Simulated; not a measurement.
# Sr2MnO4, r2SCAN: a self-consistent calculation at fixed positions

Program: an electronic-structure code (development build), plane waves with its own PAW datasets. The cell is a known structure type with other elements put in, at an estimated volume. It was generated, and needn't be a real material.

## Input

Lengths are in Å, energies in eV and positions fractional. Keys for the starting density, mixing and convergence are left out.

```yaml
crystal:
  lattice:
    - [0.0, 3.83271305, 0.0]
    - [3.83271305, 0.0, 0.0]
    - [1.91635652, 1.91635652, -6.28818366]
  atoms:
    - { symbol: Sr, position: [0.3538, 0.3538, 0.2924] }
    - { symbol: Sr, position: [0.6462, 0.6462, 0.7076] }
    - { symbol: Mn, position: [0.0, 0.0, 0.0] }
    - { symbol: O, position: [0.5, 0.0, 0.0] }
    - { symbol: O, position: [0.0, 0.5, 0.0] }
    - { symbol: O, position: [0.163, 0.163, 0.674] }
    - { symbol: O, position: [0.837, 0.837, 0.326] }
kpoints:
  mp_grid: { grid: [5, 5, 3], shift: [0.5, 0.5, 0.0] }
magnetization:
  spin_polarized: true
scf:
  occupations: { method: fermi_dirac }
hamiltonian:
  pseudopotentials: { kind: paw }
  xc: r2scan
basis:
  ecutwfc: 500
```

## Result

- Free energy: -13297.3136 eV per cell, -1899.6162 eV per atom (its zero depends on the PAW datasets)
- Energy extrapolated to zero smearing: -13297.3122 eV per cell
- Valence electrons: 59
- k-points at the start of the run: 24
- Spin: collinear
- Total spin moment of the cell: about 3.0 μB

Electrons near each atom are the smooth valence density's integral over a sphere (radii in Å: Sr 1.40, Mn 1.40, O 0.95). The spheres may overlap, only waves up to 11 Å⁻¹ are summed, and the values aren't ionic charges. The spin moments are the program's own, from other spheres that don't overlap.

| Atom | Electrons | Spin moment, μB |
|---|---|---|
| Sr 1 | 8.11 | 0.00 |
| Sr 2 | 8.11 | 0.00 |
| Mn 3 | 15.30 | 2.54 |
| O 4 | 5.76 | 0.06 |
| O 5 | 5.76 | 0.06 |
| O 6 | 5.65 | -0.01 |
| O 7 | 5.65 | -0.01 |

Long-wave Fourier components of the smooth valence density, as its integral over the cell times exp(-iG·r), in electrons:

| h k l | d, Å | Re | Im |
|---|---|---|---|
| 0 0 1 | 6.288 | 15.3 | 0.00 |
| 0 1 0 | 3.666 | 9.54 | 0.00 |
| 0 1 1 | 3.666 | 9.54 | 0.00 |
| 1 0 0 | 3.666 | 9.54 | 0.00 |
| 1 0 1 | 3.666 | 9.54 | 0.00 |
| 0 0 2 | 3.144 | 5.73 | 0.00 |
| 0 1 2 | 2.829 | 9.04 | 0.00 |
| 0 1 -1 | 2.829 | 9.04 | 0.00 |
| 1 0 2 | 2.829 | 9.04 | 0.00 |
| 1 0 -1 | 2.829 | 9.04 | 0.00 |
| 1 1 1 | 2.710 | 17.8 | 0.00 |
| 1 -1 0 | 2.710 | 17.8 | 0.00 |
| 1 1 0 | 2.489 | -4.42 | 0.00 |
| 1 1 2 | 2.489 | -4.42 | 0.00 |

This state isn't known to be the ground state.
